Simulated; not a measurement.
# Yb2Cr2O8S, PBE: a self-consistent calculation at fixed positions

Program: an electronic-structure code (development build), plane waves with its own PAW datasets. The cell is a crystal's, with a point defect. It was generated, and needn't be a real material.

## Input

Lengths are in Å, energies in eV and positions fractional. Keys for the starting density, mixing and convergence are left out.

```yaml
crystal:
  lattice:
    - [-3.779431, 3.789607, 3.503009]
    - [3.759579, -3.746717, 3.431768]
    - [3.697223, 3.66451, -3.454309]
  atoms:
    - { symbol: Yb, position: [0.028029, 0.986365, 0.017663] }
    - { symbol: Yb, position: [0.738426, 0.259891, 0.473414] }
    - { symbol: Cr, position: [0.507519, 0.524996, 0.031113] }
    - { symbol: Cr, position: [0.264353, 0.756354, 0.517431] }
    - { symbol: O, position: [0.51804, 0.281771, 0.153285] }
    - { symbol: O, position: [0.087906, 0.422885, 0.319826] }
    - { symbol: O, position: [0.16091, 0.340105, 0.819179] }
    - { symbol: O, position: [0.10394, 0.790007, 0.705058] }
    - { symbol: O, position: [0.254084, 0.907467, 0.314416] }
    - { symbol: O, position: [0.658657, 0.468564, 0.811602] }
    - { symbol: O, position: [0.649735, 0.942974, 0.696388] }
    - { symbol: O, position: [0.659408, 0.827897, 0.191484] }
    - { symbol: S, position: [0.346694, 0.391159, 0.523364] }
kpoints:
  mp_grid: { grid: [4, 4, 4], shift: [0.5, 0.5, 0.5] }
magnetization:
  spin_polarized: false
scf:
  occupations: { method: fermi_dirac }
  lower_state_search: "off"
hamiltonian:
  pseudopotentials: { kind: paw }
  xc: pbe
basis:
  ecutwfc: 420
```

## Result

- Free energy: -39789.6992 eV per cell, -3060.7461 eV per atom (its zero depends on the PAW datasets)
- Energy extrapolated to zero smearing: -39789.4464 eV per cell
- Valence electrons: 130
- k-points at the start of the run: 32
- Spin: not polarised

Electrons near each atom are the smooth valence density's integral over a sphere (radii in Å: Yb 1.40, Cr 1.40, O 0.95, S 1.32). The spheres may overlap, only waves up to 11 Å⁻¹ are summed, and the values aren't ionic charges.

| Atom | Electrons |
|---|---|
| Yb 1 | 21.92 |
| Yb 2 | 21.93 |
| Cr 3 | 15.33 |
| Cr 4 | 14.81 |
| O 5 | 5.60 |
| O 6 | 5.72 |
| O 7 | 5.54 |
| O 8 | 5.60 |
| O 9 | 5.62 |
| O 10 | 5.59 |
| O 11 | 5.50 |
| O 12 | 5.81 |
| S 13 | 5.44 |

Long-wave Fourier components of the smooth valence density, as its integral over the cell times exp(-iG·r), in electrons:

| h k l | d, Å | Re | Im |
|---|---|---|---|
| 1 -1 0 | 5.330 | 1.71 | -5.45 |
| 0 0 1 | 5.214 | -2.73 | -4.98 |
| 1 0 0 | 5.109 | 0.39 | -0.05 |
| 1 0 -1 | 5.092 | 6.36 | -7.29 |
| 0 1 0 | 5.063 | 4.04 | -6.41 |
| 0 1 -1 | 5.045 | 13.1 | 11.7 |
| 1 -1 -1 | 3.728 | 59.3 | -5.42 |
| 1 -1 1 | 3.726 | 57.2 | -3.14 |
| 1 1 -1 | 3.467 | 2.88 | -2.59 |
| 2 -1 0 | 3.042 | 2.02 | -7.43 |
| 2 -1 -1 | 3.039 | -0.72 | -2.34 |
| 1 -2 0 | 3.014 | 3.32 | -10.0 |
| 1 -2 1 | 3.009 | -7.59 | -12.8 |
| 1 0 1 | 2.993 | 6.06 | -0.36 |

This state isn't known to be the ground state.
